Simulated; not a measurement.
# NaO2Ti, r2SCANh: a self-consistent calculation at fixed positions

Program: an electronic-structure code (development build), plane waves with its own PAW datasets. The cell is a known structure type with other elements put in, at an estimated volume. It was generated, and needn't be a real material.

## Input

Lengths are in Å, energies in eV and positions fractional. Keys for the starting density, mixing and convergence are left out.

```yaml
crystal:
  lattice:
    - [3.096572, 0.0, 0.0]
    - [-1.548286, 2.681713, 0.0]
    - [0.0, -1.787805, 5.174948]
  atoms:
    - { symbol: Na, position: [0.0, 0.0, 0.0], spin: 0.0 }
    - { symbol: O, position: [0.234, 0.468, 0.702], spin: 0.0 }
    - { symbol: O, position: [0.766, 0.532, 0.298], spin: 0.0 }
    - { symbol: Ti, position: [0.5, 0.0, 0.5], spin: 1.0 }
kpoints:
  mp_grid: { grid: [7, 7, 4], shift: [0, 0, 0] }
magnetization:
  spin_polarized: true
scf:
  occupations: { method: fermi_dirac, width: 0.0365 }
hamiltonian:
  pseudopotentials: { kind: paw }
  xc: r2scanh
basis:
  ecutwfc: 500
```

## Result

- Free energy: -5134.8089 eV per cell, -1283.7022 eV per atom (its zero depends on the PAW datasets)
- Energy extrapolated to zero smearing: -5134.8089 eV per cell
- Valence electrons: 33
- k-points at the start of the run: 60
- Spin: collinear
- Total spin moment of the cell: about 1.0 μB

Electrons near each atom are the smooth valence density's integral over a sphere (radii in Å: Na 1.40, O 0.95, Ti 1.40). The spheres may overlap, only waves up to 11 Å⁻¹ are summed, and the values aren't ionic charges. The spin moments are the program's own, from other spheres that don't overlap.

| Atom | Electrons | Spin moment, μB |
|---|---|---|
| Na 1 | 8.53 | 0.00 |
| O 2 | 5.79 | 0.01 |
| O 3 | 5.79 | 0.01 |
| Ti 4 | 11.41 | 0.70 |

Long-wave Fourier components of the smooth valence density, as its integral over the cell times exp(-iG·r), in electrons:

| h k l | d, Å | Re | Im |
|---|---|---|---|
| 0 0 1 | 5.175 | -5.12 | 0.00 |
| 1 0 0 | 2.643 | 0.58 | 0.00 |
| 1 -1 0 | 2.643 | 0.58 | 0.00 |
| 0 1 -1 | 2.643 | 0.58 | 0.00 |
| 0 0 2 | 2.587 | 5.80 | 0.00 |
| 1 0 -1 | 2.535 | 4.62 | 0.00 |
| 1 -1 1 | 2.535 | 4.62 | 0.00 |
| 0 1 0 | 2.535 | 4.62 | 0.00 |
| 0 1 -2 | 2.206 | 17.6 | 0.00 |
| 1 0 1 | 2.206 | 17.6 | 0.00 |
| 1 -1 -1 | 2.206 | 17.6 | 0.00 |
| 1 0 -2 | 2.030 | 3.53 | 0.00 |
| 1 -1 2 | 2.030 | 3.53 | 0.00 |
| 0 1 1 | 2.030 | 3.53 | 0.00 |

This state isn't known to be the ground state. A hybrid can settle in a wrong state on a partly filled d or f shell, so these values are doubtful.
